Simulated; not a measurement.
# TeCa, PBEsol: a self-consistent calculation at fixed positions

Program: an electronic-structure code (development build), plane waves with its own PAW datasets. The cell is a known structure type with other elements put in, at an estimated volume. It was generated, and needn't be a real material.

## Input

Lengths are in Å, energies in eV and positions fractional. Keys for the starting density, mixing and convergence are left out.

```yaml
crystal:
  lattice:
    - [3.982896, 0.0, 0.0]
    - [0.0, 3.982896, 0.0]
    - [0.0, 0.0, 3.982896]
  atoms:
    - { symbol: Te, position: [0.0, 0.0, 0.0] }
    - { symbol: Ca, position: [0.5, 0.5, 0.5] }
kpoints:
  mp_grid: { grid: [5, 5, 5], shift: [0.0, 0.0, 0.0] }
magnetization:
  spin_polarized: false
scf:
  occupations: { method: methfessel_paxton, width: 0.0311 }
  lower_state_search: "off"
hamiltonian:
  pseudopotentials: { kind: paw }
  xc: pbesol
basis:
  ecutwfc: 420
```

## Result

- Free energy: -8697.8961 eV per cell, -4348.9480 eV per atom (its zero depends on the PAW datasets)
- Energy extrapolated to zero smearing: -8697.8961 eV per cell
- Valence electrons: 26
- k-points at the start of the run: 10
- Spin: not polarised

Electrons near each atom are the smooth valence density's integral over a sphere (radii in Å: Te 1.40, Ca 1.40). The spheres may overlap, only waves up to 11 Å⁻¹ are summed, and the values aren't ionic charges.

| Atom | Electrons |
|---|---|
| Te 1 | 14.17 |
| Ca 2 | 8.32 |

Long-wave Fourier components of the smooth valence density, as its integral over the cell times exp(-iG·r), in electrons:

| h k l | d, Å | Re | Im |
|---|---|---|---|
| 0 0 1 | 3.983 | 4.90 | 0.00 |
| 0 1 0 | 3.983 | 4.90 | 0.00 |
| 1 0 0 | 3.983 | 4.90 | 0.00 |
| 0 1 1 | 2.816 | 14.1 | 0.00 |
| 0 1 -1 | 2.816 | 14.1 | 0.00 |
| 1 0 1 | 2.816 | 14.1 | 0.00 |
| 1 0 -1 | 2.816 | 14.1 | 0.00 |
| 1 1 0 | 2.816 | 14.1 | 0.00 |
| 1 -1 0 | 2.816 | 14.1 | 0.00 |
| 1 1 1 | 2.300 | 2.70 | 0.00 |
| 1 1 -1 | 2.300 | 2.70 | 0.00 |
| 1 -1 1 | 2.300 | 2.70 | 0.00 |
| 1 -1 -1 | 2.300 | 2.70 | 0.00 |
| 0 0 2 | 1.991 | 9.40 | 0.00 |

This state isn't known to be the ground state.
